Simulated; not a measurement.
# SrSn2Cu2, PBE: a self-consistent calculation at fixed positions

Program: an electronic-structure code (development build), plane waves with its own PAW datasets. The cell is a known structure type with other elements put in, then strained and with its atoms displaced. It was generated, and needn't be a real material.

## Input

Lengths are in Å, energies in eV and positions fractional. Keys for the starting density, mixing and convergence are left out.

```yaml
crystal:
  lattice:
    - [0.00164, 4.436087, 0.001394]
    - [4.4386, 0.00164, -1.4e-05]
    - [2.220138, 2.217113, -5.571446]
  atoms:
    - { symbol: Sr, position: [0.982001, 0.022662, 0.986392] }
    - { symbol: Sn, position: [0.304981, 0.306055, 0.311045] }
    - { symbol: Sn, position: [0.66336, 0.689709, 0.730786] }
    - { symbol: Cu, position: [0.775511, 0.294373, 0.487112] }
    - { symbol: Cu, position: [0.231287, 0.720385, 0.516406] }
kpoints:
  mp_grid: { grid: [5, 5, 3], shift: [0.0, 0.0, 0.0] }
magnetization:
  spin_polarized: false
scf:
  occupations: { method: fermi_dirac, width: 0.0664 }
  lower_state_search: "off"
hamiltonian:
  pseudopotentials: { kind: paw }
  xc: pbe
basis:
  ecutwfc: 420
```

## Result

- Free energy: -28843.4424 eV per cell, -5768.6885 eV per atom (its zero depends on the PAW datasets)
- Energy extrapolated to zero smearing: -28843.4237 eV per cell
- Valence electrons: 76
- k-points at the start of the run: 38
- Spin: not polarised

Electrons near each atom are the smooth valence density's integral over a sphere (radii in Å: Sr 1.40, Sn 1.40, Cu 1.40). The spheres may overlap, only waves up to 11 Å⁻¹ are summed, and the values aren't ionic charges.

| Atom | Electrons |
|---|---|
| Sr 1 | 8.03 |
| Sn 2 | 12.56 |
| Sn 3 | 12.44 |
| Cu 4 | 18.80 |
| Cu 5 | 18.73 |

Long-wave Fourier components of the smooth valence density, as its integral over the cell times exp(-iG·r), in electrons:

| h k l | d, Å | Re | Im |
|---|---|---|---|
| 0 0 1 | 5.572 | -32.9 | 1.81 |
| 0 1 1 | 4.124 | -5.75 | 1.35 |
| 0 1 0 | 4.124 | -8.64 | -0.64 |
| 1 0 0 | 4.122 | 2.01 | -0.26 |
| 1 0 1 | 4.121 | -11.1 | 1.80 |
| 1 1 1 | 3.139 | -8.88 | 2.25 |
| 1 -1 0 | 3.136 | -8.16 | 1.94 |
| 1 0 -1 | 2.849 | 12.6 | 3.70 |
| 0 1 2 | 2.849 | 14.4 | -2.72 |
| 0 1 -1 | 2.849 | 28.6 | 0.95 |
| 1 0 2 | 2.847 | 15.3 | -0.79 |
| 0 0 2 | 2.786 | 18.7 | 3.60 |
| 1 1 0 | 2.735 | 19.7 | -3.05 |
| 1 1 2 | 2.734 | 35.0 | -2.47 |

This state isn't known to be the ground state.
